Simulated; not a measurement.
# Os3Tb3Ga9, r2SCAN: a self-consistent calculation at fixed positions

Program: an electronic-structure code (development build), plane waves with its own PAW datasets. The cell is strained, with displaced atoms. It was generated, and needn't be a real material.

## Input

Lengths are in Å, energies in eV and positions fractional. Keys for the starting density, mixing and convergence are left out.

```yaml
crystal:
  lattice:
    - [6.235515, 0.014255, 0.130028]
    - [0.014255, 6.215337, -0.023215]
    - [0.130028, -0.023215, 6.563759]
  atoms:
    - { symbol: Os, position: [0.010363, 0.50383, 0.497803] }
    - { symbol: Os, position: [0.492045, 0.991131, 0.49196] }
    - { symbol: Os, position: [0.496987, 0.512102, 0.997217] }
    - { symbol: Tb, position: [0.518218, 0.986748, 0.00096] }
    - { symbol: Tb, position: [0.007568, 0.496854, 0.004481] }
    - { symbol: Tb, position: [0.000333, 0.999568, 0.487779] }
    - { symbol: Ga, position: [0.001322, 0.007905, 0.982254] }
    - { symbol: Ga, position: [0.305121, 0.284637, 0.290762] }
    - { symbol: Ga, position: [0.727711, 0.280098, 0.299147] }
    - { symbol: Ga, position: [0.717011, 0.722471, 0.29502] }
    - { symbol: Ga, position: [0.2943, 0.718935, 0.303006] }
    - { symbol: Ga, position: [0.286471, 0.695735, 0.709518] }
    - { symbol: Ga, position: [0.7053, 0.702433, 0.707234] }
    - { symbol: Ga, position: [0.699762, 0.31793, 0.713661] }
    - { symbol: Ga, position: [0.308518, 0.289193, 0.70394] }
kpoints:
  mp_grid: { grid: [3, 3, 3], shift: [0.5, 0.0, 0.0] }
magnetization:
  spin_polarized: false
scf:
  occupations: { method: gaussian, width: 0.083 }
  lower_state_search: standard
hamiltonian:
  pseudopotentials: { kind: paw }
  xc: r2scan
basis:
  ecutwfc: 500
```

## Result

- Free energy: -98165.7542 eV per cell, -6544.3836 eV per atom (its zero depends on the PAW datasets)
- Energy extrapolated to zero smearing: -98165.7445 eV per cell
- Valence electrons: 222
- k-points at the start of the run: 14
- Spin: not polarised

Electrons near each atom are the smooth valence density's integral over a sphere (radii in Å: Os 1.40, Tb 1.40, Ga 1.40). The spheres may overlap, only waves up to 11 Å⁻¹ are summed, and the values aren't ionic charges.

| Atom | Electrons |
|---|---|
| Os 1 | 15.09 |
| Os 2 | 15.13 |
| Os 3 | 15.03 |
| Tb 4 | 16.92 |
| Tb 5 | 16.90 |
| Tb 6 | 16.98 |
| Ga 7 | 11.94 |
| Ga 8 | 12.38 |
| Ga 9 | 12.31 |
| Ga 10 | 12.40 |
| Ga 11 | 12.53 |
| Ga 12 | 12.45 |
| Ga 13 | 12.48 |
| Ga 14 | 12.45 |
| Ga 15 | 12.43 |

Long-wave Fourier components of the smooth valence density, as its integral over the cell times exp(-iG·r), in electrons:

| h k l | d, Å | Re | Im |
|---|---|---|---|
| 0 0 1 | 6.559 | -11.5 | -0.76 |
| 1 0 0 | 6.232 | -10.6 | -0.07 |
| 0 1 0 | 6.215 | -9.83 | 3.01 |
| 1 0 1 | 4.612 | -9.78 | 0.01 |
| 0 1 -1 | 4.528 | -10.3 | 5.48 |
| 0 1 1 | 4.495 | -10.7 | -6.09 |
| 1 0 -1 | 4.429 | -10.4 | 4.68 |
| 1 1 0 | 4.411 | -10.2 | -0.01 |
| 1 -1 0 | 4.390 | -9.83 | 3.48 |
| 1 -1 1 | 3.707 | 5.07 | 8.40 |
| 1 1 1 | 3.701 | 1.31 | 2.66 |
| 1 1 -1 | 3.621 | 0.93 | -3.36 |
| 1 -1 -1 | 3.592 | -1.11 | 1.26 |
| 0 0 2 | 3.280 | 11.4 | 7.07 |

This state isn't known to be the ground state.
